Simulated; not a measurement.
# Hf2Hg4, r2SCAN: a self-consistent calculation at fixed positions

Program: an electronic-structure code (development build), plane waves with its own PAW datasets. The cell is a known structure type with other elements put in, at an estimated volume, with no exact symmetry. It was generated, and needn't be a real material.

## Input

Lengths are in Å, energies in eV and positions fractional. Keys for the starting density, mixing and convergence are left out.

```yaml
crystal:
  lattice:
    - [0.03728844, 4.08853925, 4.11437449]
    - [4.21278936, -0.03403085, 4.18569379]
    - [4.22521189, 4.17228107, -0.04645338]
  atoms:
    - { symbol: Hf, position: [0.990965, 0.004719, 0.978573] }
    - { symbol: Hf, position: [0.251429, 0.23504, 0.242742] }
    - { symbol: Hg, position: [0.63313, 0.608519, 0.657881] }
    - { symbol: Hg, position: [0.14836, 0.643509, 0.544238] }
    - { symbol: Hg, position: [0.593532, 0.660305, 0.147879] }
    - { symbol: Hg, position: [0.59499, 0.152749, 0.608866] }
kpoints:
  mp_grid: { grid: [4, 4, 4], shift: [0.0, 0.0, 0.5] }
magnetization:
  spin_polarized: false
scf:
  occupations: { method: fermi_dirac }
  lower_state_search: "off"
hamiltonian:
  pseudopotentials: { kind: paw }
  xc: r2scan
basis:
  ecutwfc: 500
```

## Result

- Free energy: -86774.7370 eV per cell, -14462.4562 eV per atom (its zero depends on the PAW datasets)
- Energy extrapolated to zero smearing: -86774.6361 eV per cell
- Valence electrons: 132
- k-points at the start of the run: 32
- Spin: not polarised

Electrons near each atom are the smooth valence density's integral over a sphere (radii in Å: Hf 1.40, Hg 1.40). The spheres may overlap, only waves up to 11 Å⁻¹ are summed, and the values aren't ionic charges.

| Atom | Electrons |
|---|---|
| Hf 1 | 23.55 |
| Hf 2 | 23.56 |
| Hg 3 | 18.63 |
| Hg 4 | 18.75 |
| Hg 5 | 18.73 |
| Hg 6 | 18.64 |

Long-wave Fourier components of the smooth valence density, as its integral over the cell times exp(-iG·r), in electrons:

| h k l | d, Å | Re | Im |
|---|---|---|---|
| 0 0 1 | 4.874 | -5.25 | -3.25 |
| 0 1 0 | 4.855 | 1.43 | 1.46 |
| 1 1 1 | 4.801 | -0.24 | -1.77 |
| 1 0 0 | 4.745 | -7.00 | -3.06 |
| 0 1 1 | 4.200 | 11.1 | -0.52 |
| 1 1 0 | 4.172 | 4.30 | -1.72 |
| 1 0 1 | 4.146 | -6.17 | 3.32 |
| 0 1 -1 | 2.983 | 31.6 | -1.04 |
| 1 2 1 | 2.969 | 32.6 | 4.30 |
| 1 1 2 | 2.969 | 30.9 | 27.4 |
| 1 0 -1 | 2.951 | 37.0 | 4.13 |
| 1 -1 0 | 2.933 | 33.3 | -1.21 |
| 2 1 1 | 2.900 | 32.8 | 11.0 |
| 0 1 2 | 2.539 | 23.2 | 29.2 |

This state isn't known to be the ground state.
